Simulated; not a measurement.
# O7SrNb2Li2Fe, r2SCAN: a self-consistent calculation at fixed positions

Program: an electronic-structure code (development build), plane waves with its own PAW datasets. The cell is a crystal's, with a point defect. It was generated, and needn't be a real material.

## Input

Lengths are in Å, energies in eV and positions fractional. Keys for the starting density, mixing and convergence are left out.

```yaml
crystal:
  lattice:
    - [-2.96765, 2.967611, -0.143009]
    - [3.236048, -0.191803, 9.631167]
    - [2.87447, 2.874554, 0.05265]
  atoms:
    - { symbol: O, position: [0.338097, 0.564272, 0.728008] }
    - { symbol: O, position: [0.73944, 0.417186, 0.238361] }
    - { symbol: Sr, position: [0.977027, 0.991377, 0.060005] }
    - { symbol: O, position: [0.499119, 0.99761, 0.557488] }
    - { symbol: Nb, position: [0.406362, 0.775896, 0.596097] }
    - { symbol: Nb, position: [0.615364, 0.221276, 0.357375] }
    - { symbol: Li, position: [0.226055, 0.491956, 0.280125] }
    - { symbol: Li, position: [0.738481, 0.496192, 0.690355] }
    - { symbol: O, position: [0.149491, 0.20141, 0.426819] }
    - { symbol: O, position: [0.468526, 0.793592, 0.129839] }
    - { symbol: O, position: [0.840788, 0.796041, 0.580363] }
    - { symbol: O, position: [0.58036, 0.245803, 0.893522] }
    - { symbol: Fe, position: [0.222296, 0.322813, 0.671142] }
kpoints:
  mp_grid: { grid: [5, 2, 5], shift: [0.0, 0.5, 0.5] }
magnetization:
  spin_polarized: false
scf:
  occupations: { method: fermi_dirac }
  lower_state_search: "off"
hamiltonian:
  pseudopotentials: { kind: paw }
  xc: r2scan
basis:
  ecutwfc: 500
```

## Result

- Free energy: -21566.1941 eV per cell, -1658.9380 eV per atom (its zero depends on the PAW datasets)
- Energy extrapolated to zero smearing: -21566.0975 eV per cell
- Valence electrons: 100
- k-points at the start of the run: 25
- Spin: not polarised

Electrons near each atom are the smooth valence density's integral over a sphere (radii in Å: O 0.95, Sr 1.40, Nb 1.40, Li 1.40, Fe 1.40). The spheres may overlap, only waves up to 11 Å⁻¹ are summed, and the values aren't ionic charges.

| Atom | Electrons |
|---|---|
| O 1 | 5.67 |
| O 2 | 5.76 |
| Sr 3 | 8.03 |
| O 4 | 5.70 |
| Nb 5 | 12.02 |
| Nb 6 | 12.19 |
| Li 7 | 3.35 |
| Li 8 | 3.03 |
| O 9 | 5.89 |
| O 10 | 5.79 |
| O 11 | 5.83 |
| O 12 | 5.82 |
| Fe 13 | 16.38 |

Long-wave Fourier components of the smooth valence density, as its integral over the cell times exp(-iG·r), in electrons:

| h k l | d, Å | Re | Im |
|---|---|---|---|
| 0 1 0 | 9.514 | 1.24 | -14.2 |
| 0 2 0 | 4.757 | -21.8 | 15.1 |
| 1 -1 0 | 4.151 | 2.26 | 10.3 |
| 1 0 0 | 4.034 | -17.2 | -8.55 |
| 0 1 1 | 3.995 | -1.97 | -3.70 |
| 0 0 1 | 3.954 | -20.7 | 8.64 |
| 1 -2 0 | 3.611 | 11.3 | 4.03 |
| 0 2 1 | 3.462 | 8.88 | -6.94 |
| 1 1 0 | 3.391 | -2.20 | 1.85 |
| 0 1 -1 | 3.383 | 3.40 | 9.32 |
| 0 3 0 | 3.171 | -2.42 | 3.81 |
| 1 0 1 | 2.919 | 19.5 | 5.41 |
| 1 -3 0 | 2.918 | 1.99 | -7.81 |
| 1 -1 -1 | 2.915 | 9.73 | -14.8 |

This state isn't known to be the ground state.
